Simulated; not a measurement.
# Sn2Ba2Zn2, PBE: a self-consistent calculation at fixed positions

Program: an electronic-structure code (development build), plane waves with its own PAW datasets. The cell is disordered. It was generated, and needn't be a real material.

## Input

Lengths are in Å, energies in eV and positions fractional. Keys for the starting density, mixing and convergence are left out.

```yaml
crystal:
  lattice:
    - [5.370304, 0.646644, 0.214631]
    - [0.961673, 5.594213, -0.455261]
    - [0.067933, -0.048046, 6.607533]
  atoms:
    - { symbol: Sn, position: [0.382096, 0.509218, 0.079847] }
    - { symbol: Sn, position: [0.964921, 0.957055, 0.148527] }
    - { symbol: Ba, position: [0.454822, 0.071089, 0.470842] }
    - { symbol: Ba, position: [0.055608, 0.692894, 0.677246] }
    - { symbol: Zn, position: [0.833534, 0.268845, 0.841047] }
    - { symbol: Zn, position: [0.786491, 0.437855, 0.329367] }
kpoints:
  mp_grid: { grid: [4, 4, 3], shift: [0.5, 0.0, 0.5] }
magnetization:
  spin_polarized: false
scf:
  occupations: { method: fermi_dirac }
  lower_state_search: "off"
hamiltonian:
  pseudopotentials: { kind: paw }
  xc: pbe
basis:
  ecutwfc: 420
```

## Result

- Free energy: -30585.9420 eV per cell, -5097.6570 eV per atom (its zero depends on the PAW datasets)
- Energy extrapolated to zero smearing: -30585.8780 eV per cell
- Valence electrons: 72
- k-points at the start of the run: 24
- Spin: not polarised

Electrons near each atom are the smooth valence density's integral over a sphere (radii in Å: Sn 1.40, Ba 1.40, Zn 1.40). The spheres may overlap, only waves up to 11 Å⁻¹ are summed, and the values aren't ionic charges.

| Atom | Electrons |
|---|---|
| Sn 1 | 12.22 |
| Sn 2 | 12.28 |
| Ba 3 | 7.40 |
| Ba 4 | 7.45 |
| Zn 5 | 11.12 |
| Zn 6 | 11.11 |

Long-wave Fourier components of the smooth valence density, as the integral over the cell of the density times exp(-iG·r), in electrons:

| h k l | d, Å | Re | Im |
|---|---|---|---|
| 0 0 1 | 6.565 | 7.92 | -10.8 |
| 0 1 0 | 5.434 | -7.72 | -7.36 |
| 1 0 0 | 5.179 | 10.3 | 10.0 |
| 1 1 0 | 4.440 | 21.5 | 2.54 |
| 0 1 -1 | 4.417 | -5.90 | -2.40 |
| 1 0 1 | 4.226 | 4.87 | 0.85 |
| 0 1 1 | 3.988 | -0.44 | 0.18 |
| 1 0 -1 | 3.923 | 2.45 | -5.61 |
| 1 1 -1 | 3.711 | 20.3 | 11.1 |
| 1 1 1 | 3.646 | 18.3 | 2.16 |
| 1 -1 0 | 3.305 | -3.74 | -3.51 |
| 0 0 2 | 3.282 | -4.90 | -1.79 |
| 1 -1 1 | 3.094 | 7.49 | 0.36 |
| 0 1 -2 | 2.948 | -13.9 | 7.69 |

This state isn't known to be the ground state.
